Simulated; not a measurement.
# LaNi3Si, a composed functional: a self-consistent calculation at fixed positions

Program: an electronic-structure code (development build), plane waves with its own PAW datasets. The cell is a known structure type with other elements put in, at an estimated volume. It was generated, and needn't be a real material.

## Input

Lengths are in Å, energies in eV and positions fractional. Keys for the starting density, mixing and convergence are left out.

```yaml
crystal:
  lattice:
    - [4.239658, 0.0, 0.0]
    - [0.0, 4.239658, 0.0]
    - [0.0, 0.0, 4.239658]
  atoms:
    - { symbol: La, position: [0.0, 0.0, 0.0] }
    - { symbol: Ni, position: [0.0, 0.5, 0.5] }
    - { symbol: Ni, position: [0.5, 0.0, 0.5] }
    - { symbol: Ni, position: [0.5, 0.5, 0.0] }
    - { symbol: Si, position: [0.5, 0.5, 0.5] }
kpoints:
  mp_grid: { grid: [3, 3, 3], shift: [0, 0, 0] }
magnetization:
  spin_polarized: false
scf:
  occupations: { method: fermi_dirac }
hamiltonian:
  pseudopotentials: { kind: paw }
  xc: { exchange: pbe, correlation: pbe, exx: { coeff: 0.2 } }
basis:
  ecutwfc: 420
```

## Result

The hybrid ran on the mesh above. Its free energy and density were then corrected to a 4×4×4 mesh, by adding the change that a PBE run showed between the two meshes.

- Free energy: -24404.8805 eV per cell, -4880.9761 eV per atom (its zero depends on the PAW datasets)
- Valence electrons: 69
- k-points at the start of the run: 4
- Spin: not polarised

Electrons near each atom are the smooth valence density's integral over a sphere (radii in Å: La 1.40, Ni 1.38, Si 1.40). The spheres may overlap, only waves up to 11 Å⁻¹ are summed, and the values aren't ionic charges.

| Atom | Electrons |
|---|---|
| La 1 | 8.12 |
| Ni 2 | 17.99 |
| Ni 3 | 17.99 |
| Ni 4 | 17.99 |
| Si 5 | 4.72 |

Long-wave Fourier components of the smooth valence density, as its integral over the cell times exp(-iG·r), in electrons:

| h k l | d, Å | Re | Im |
|---|---|---|---|
| 0 0 1 | 4.240 | -11.4 | 0.00 |
| 0 1 0 | 4.240 | -11.4 | 0.00 |
| 1 0 0 | 4.240 | -11.4 | 0.00 |
| 0 1 1 | 2.998 | -8.64 | 0.00 |
| 0 1 -1 | 2.998 | -8.64 | 0.00 |
| 1 0 1 | 2.998 | -8.64 | 0.00 |
| 1 0 -1 | 2.998 | -8.64 | 0.00 |
| 1 1 0 | 2.998 | -8.64 | 0.00 |
| 1 -1 0 | 2.998 | -8.64 | 0.00 |
| 1 1 1 | 2.448 | 38.7 | 0.00 |
| 1 1 -1 | 2.448 | 38.7 | 0.00 |
| 1 -1 1 | 2.448 | 38.7 | 0.00 |
| 1 -1 -1 | 2.448 | 38.7 | 0.00 |
| 0 0 2 | 2.120 | 34.9 | 0.00 |

This state isn't known to be the ground state.
